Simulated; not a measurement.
# Sc2Rh2, a composed functional: a self-consistent calculation at fixed positions

Program: an electronic-structure code (development build), plane waves with its own PAW datasets. The cell is strained, with displaced atoms. It was generated, and needn't be a real material.

## Input

Lengths are in Å, energies in eV and positions fractional. Keys for the starting density, mixing and convergence are left out.

```yaml
crystal:
  lattice:
    - [3.157957, 0.03866, -3.210622]
    - [0.042158, 3.153715, 0.003498]
    - [3.150258, 0.045657, 3.202923]
  atoms:
    - { symbol: Sc, position: [0.009798, 0.501089, 0.516008] }
    - { symbol: Sc, position: [0.52377, 0.529664, 0.002303] }
    - { symbol: Rh, position: [0.00287, 0.05721, 0.989664], spin: 1.0 }
    - { symbol: Rh, position: [0.514748, 0.01592, 0.458172], spin: 1.0 }
kpoints:
  mp_grid: { grid: [2, 3, 2], shift: [0, 0, 0] }
magnetization:
  spin_polarized: true
scf:
  occupations: { method: fermi_dirac, width: 0.0487 }
hamiltonian:
  pseudopotentials: { kind: paw }
  xc:
    exchange: pbe
    correlation: pbe
    exx: { coeff: 0.226, omega: 0.318 }
basis:
  ecutwfc: 420
```

## Result

The hybrid ran on the mesh above. Its free energy and density were then corrected to a 4×6×4 mesh, by adding the change that a PBE run showed between the two meshes.

- Free energy: -17085.5394 eV per cell, -4271.3848 eV per atom (its zero depends on the PAW datasets)
- Valence electrons: 56
- k-points at the start of the run: 8
- Spin: collinear
- Total spin moment of the cell: about 0.1 μB

Electrons near each atom are the smooth valence density's integral over a sphere (radii in Å: Sc 1.40, Rh 1.40). The spheres may overlap, only waves up to 11 Å⁻¹ are summed, and the values aren't ionic charges. The spin moments are the program's own, from other spheres that don't overlap.

| Atom | Electrons | Spin moment, μB |
|---|---|---|
| Sc 1 | 9.79 | 0.00 |
| Sc 2 | 9.83 | 0.03 |
| Rh 3 | 16.45 | 0.00 |
| Rh 4 | 16.45 | -0.01 |

Long-wave Fourier components of the smooth valence density, as the integral over the cell of the density times exp(-iG·r), in electrons:

| h k l | d, Å | Re | Im |
|---|---|---|---|
| 1 0 0 | 4.502 | 0.13 | 1.76 |
| 0 0 1 | 4.491 | 0.49 | -1.98 |
| 1 0 -1 | 3.207 | 8.71 | -4.28 |
| 1 0 1 | 3.153 | 9.26 | 4.60 |
| 0 1 0 | 3.153 | 8.66 | -3.83 |
| 0 1 1 | 2.606 | -0.20 | -3.73 |
| 1 1 0 | 2.604 | -0.79 | -3.12 |
| 1 -1 0 | 2.562 | -0.54 | 3.53 |
| 0 1 -1 | 2.556 | -0.18 | 0.88 |
| 1 1 1 | 2.260 | 24.5 | -4.29 |
| 2 0 0 | 2.251 | 24.7 | -3.69 |
| 1 -1 -1 | 2.251 | 24.5 | 0.62 |
| 1 1 -1 | 2.246 | 23.2 | -8.14 |
| 0 0 2 | 2.246 | 23.8 | 3.90 |

This state isn't known to be the ground state. The atoms' spin moments are those before the correction to the finer mesh.
